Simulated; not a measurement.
# CuS2, a composed functional: a self-consistent calculation at fixed positions

Program: an electronic-structure code (development build), plane waves with its own PAW datasets. The cell is a known structure type with other elements put in, at an estimated volume. It was generated, and needn't be a real material.

## Input

Lengths are in Å, energies in eV and positions fractional. Keys for the starting density, mixing and convergence are left out.

```yaml
crystal:
  lattice:
    - [3.38427896, 0.0, 0.0]
    - [-1.69213999, 2.93087534, 0.0]
    - [0.0, 0.0, 5.10300745]
  atoms:
    - { symbol: Cu, position: [0.0, 0.0, 0.0], spin: 1.0 }
    - { symbol: S, position: [0.6667, 0.3333, 0.7299] }
    - { symbol: S, position: [0.3333, 0.6667, 0.2701] }
kpoints:
  mp_grid: { grid: [4, 4, 2], shift: [0, 0, 0] }
magnetization:
  spin_polarized: true
scf:
  occupations: { method: fermi_dirac }
hamiltonian:
  pseudopotentials: { kind: paw }
  xc:
    exchange: pbe
    correlation: pbe
    exx: { coeff: 0.192, omega: 0.304 }
basis:
  ecutwfc: 420
```

## Result

The hybrid ran on the mesh above. Its free energy and density were then corrected to a 6×6×4 mesh, by adding the change that a PBE run showed between the two meshes.

- Free energy: -8428.0330 eV per cell, -2809.3443 eV per atom (its zero depends on the PAW datasets)
- Valence electrons: 31
- k-points at the start of the run: 14
- Spin: collinear, with every site's spin moment under 0.01 μB

Electrons near each atom are the smooth valence density's integral over a sphere (radii in Å: Cu 1.40, S 1.32). The spheres may overlap, only waves up to 11 Å⁻¹ are summed, and the values aren't ionic charges.

| Atom | Electrons |
|---|---|
| Cu 1 | 18.77 |
| S 2 | 5.13 |
| S 3 | 5.13 |

Long-wave Fourier components of the smooth valence density, as the integral over the cell of the density times exp(-iG·r), in electrons:

| h k l | d, Å | Re | Im |
|---|---|---|---|
| 0 0 1 | 5.103 | 15.9 | 0.00 |
| 0 1 0 | 2.931 | 11.9 | 0.00 |
| 1 0 0 | 2.931 | 11.9 | 0.00 |
| 1 -1 0 | 2.931 | 11.9 | 0.00 |
| 0 0 2 | 2.551 | 9.82 | 0.00 |
| 0 1 1 | 2.542 | 16.6 | 0.00 |
| 0 1 -1 | 2.542 | 10.5 | 0.00 |
| 1 0 1 | 2.542 | 10.5 | 0.00 |
| 1 0 -1 | 2.542 | 16.6 | 0.00 |
| 1 -1 1 | 2.542 | 16.6 | 0.00 |
| 1 -1 -1 | 2.542 | 10.5 | 0.00 |
| 0 1 2 | 1.924 | 11.4 | 0.00 |
| 0 1 -2 | 1.924 | 11.9 | 0.00 |
| 1 0 2 | 1.924 | 11.9 | 0.00 |

This state isn't known to be the ground state.
